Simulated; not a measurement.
# MgNF6, a composed functional: a self-consistent calculation at fixed positions

Program: an electronic-structure code (development build), plane waves with its own PAW datasets. The cell is a known structure type with other elements put in, at an estimated volume. It was generated, and needn't be a real material.

## Input

Lengths are in Å, energies in eV and positions fractional. Keys for the starting density, mixing and convergence are left out.

```yaml
crystal:
  lattice:
    - [2.435899, 4.219098, 0.0]
    - [-2.435899, 4.219098, 0.0]
    - [-2.435899, 1.406363, 4.318112]
  atoms:
    - { symbol: Mg, position: [0.0, 0.0, 0.0] }
    - { symbol: "N", position: [0.5, 0.0, 0.5] }
    - { symbol: F, position: [0.239, 0.859, 0.76] }
    - { symbol: F, position: [0.902, 0.479, 0.76] }
    - { symbol: F, position: [0.619, 0.142, 0.76] }
    - { symbol: F, position: [0.761, 0.141, 0.24] }
    - { symbol: F, position: [0.098, 0.521, 0.24] }
    - { symbol: F, position: [0.381, 0.858, 0.24] }
kpoints:
  mp_grid: { grid: [5, 5, 4], shift: [0.0, 0.0, 0.5] }
magnetization:
  spin_polarized: false
scf:
  occupations: { method: fermi_dirac }
  lower_state_search: "off"
hamiltonian:
  pseudopotentials: { kind: paw }
  xc:
    exchange: { pbe: { weight: 1.0, kappa: 1.099, mu: 0.2697 } }
    correlation: pbesol
basis:
  ecutwfc: 420
```

## Result

- Free energy: -7207.9000 eV per cell, -900.9875 eV per atom (its zero depends on the PAW datasets)
- Energy extrapolated to zero smearing: -7207.7653 eV per cell
- Valence electrons: 57
- k-points at the start of the run: 50
- Spin: not polarised

Electrons near each atom are the smooth valence density's integral over a sphere (radii in Å: Mg 1.40, N 1.02, F 0.96). The spheres may overlap, only waves up to 11 Å⁻¹ are summed, and the values aren't ionic charges.

| Atom | Electrons |
|---|---|
| Mg 1 | 11.44 |
| N 2 | 3.87 |
| F 3 | 6.57 |
| F 4 | 6.57 |
| F 5 | 6.57 |
| F 6 | 6.57 |
| F 7 | 6.57 |
| F 8 | 6.57 |

Long-wave Fourier components of the smooth valence density, as its integral over the cell times exp(-iG·r), in electrons:

| h k l | d, Å | Re | Im |
|---|---|---|---|
| 0 0 1 | 4.318 | 6.71 | 0.00 |
| 0 1 1 | 4.012 | 6.22 | 0.00 |
| 1 1 0 | 4.012 | 6.22 | 0.00 |
| 1 0 0 | 4.012 | 6.22 | 0.00 |
| 0 1 0 | 3.535 | 13.9 | 0.00 |
| 1 0 -1 | 3.535 | 13.9 | 0.00 |
| 1 1 1 | 3.535 | 13.9 | 0.00 |
| 1 1 -1 | 2.569 | 6.63 | 0.00 |
| 0 1 2 | 2.569 | 6.63 | 0.00 |
| 1 0 1 | 2.569 | 6.63 | 0.00 |
| 1 2 1 | 2.436 | -4.90 | 0.00 |
| 1 -1 -1 | 2.436 | -4.90 | 0.00 |
| 2 1 0 | 2.436 | -4.90 | 0.00 |
| 0 1 -1 | 2.208 | 3.06 | 0.00 |

This state isn't known to be the ground state.
